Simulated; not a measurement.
# Ag2O4Fe2, PBE +U: a self-consistent calculation at fixed positions

Program: an electronic-structure code (development build), plane waves with its own PAW datasets. The cell is strained, with displaced atoms. It was generated, and needn't be a real material.

## Input

Lengths are in Å, energies in eV and positions fractional. Keys for the starting density, mixing and convergence are left out.

```yaml
crystal:
  lattice:
    - [4.467807, 2.585634, -0.009747]
    - [-1.468731, 2.550061, 0.013893]
    - [-1.503101, 0.862884, 6.002964]
  atoms:
    - { symbol: Ag, position: [0.99946, 0.987679, 6.6e-05] }
    - { symbol: Ag, position: [0.506494, 0.495974, 0.001182] }
    - { symbol: O, position: [0.056361, 0.846791, 0.330124] }
    - { symbol: O, position: [0.558779, 0.33645, 0.329407] }
    - { symbol: O, position: [0.441374, 0.670054, 0.6669] }
    - { symbol: O, position: [0.945861, 0.170715, 0.664864] }
    - { symbol: Fe, position: [0.25158, 0.251719, 0.49952] }
    - { symbol: Fe, position: [0.744684, 0.765744, 0.495029] }
kpoints:
  mp_grid: { grid: [4, 6, 3], shift: [0.0, 0.5, 0.5] }
magnetization:
  spin_polarized: true
scf:
  occupations: { method: gaussian, width: 0.1345 }
hamiltonian:
  pseudopotentials: { kind: paw }
  xc: pbe
  hubbard:
    projectors: all-electron-ortho-atomic
    sites: [{ species: Fe, l: d, u_eff: 5.1 }]
basis:
  ecutwfc: 420
```

## Result

- Free energy: -26403.6879 eV per cell, -3300.4610 eV per atom (its zero depends on the PAW datasets)
- Energy extrapolated to zero smearing: -26403.6879 eV per cell
- Valence electrons: 94
- k-points at the start of the run: 36
- Spin: collinear
- Total spin moment of the cell: about 0.0 μB

Electrons near each atom are the smooth valence density's integral over a sphere (radii in Å: Ag 1.40, O 0.95, Fe 1.40). The spheres may overlap, only waves up to 11 Å⁻¹ are summed, and the values aren't ionic charges. The spin moments are the program's own, from other spheres that don't overlap.

| Atom | Electrons | Spin moment, μB |
|---|---|---|
| Ag 1 | 18.34 | 0.00 |
| Ag 2 | 18.36 | 0.00 |
| O 3 | 5.80 | 0.09 |
| O 4 | 5.82 | -0.10 |
| O 5 | 5.80 | 0.09 |
| O 6 | 5.78 | -0.08 |
| Fe 7 | 16.11 | 3.87 |
| Fe 8 | 16.10 | -3.84 |

Long-wave Fourier components of the smooth valence density, as its integral over the cell times exp(-iG·r), in electrons:

| h k l | d, Å | Re | Im |
|---|---|---|---|
| 0 0 1 | 5.994 | -5.76 | -0.77 |
| 1 0 0 | 5.107 | -0.48 | 0.64 |
| 1 0 -1 | 4.201 | -0.11 | 0.59 |
| 1 0 1 | 3.635 | 0.97 | 0.77 |
| 0 0 2 | 2.997 | 38.4 | 0.31 |
| 0 1 1 | 2.864 | -0.99 | 0.62 |
| 0 1 0 | 2.852 | 1.14 | 0.41 |
| 1 0 -2 | 2.767 | 0.35 | 0.46 |
| 2 0 0 | 2.554 | 13.8 | -1.39 |
| 1 -1 -1 | 2.532 | 13.9 | -2.19 |
| 1 1 0 | 2.531 | 14.0 | 1.07 |
| 2 0 -1 | 2.483 | 44.3 | -0.65 |
| 1 1 1 | 2.465 | 43.4 | 0.03 |
| 1 -1 0 | 2.450 | 43.4 | -0.08 |

This state isn't known to be the ground state.
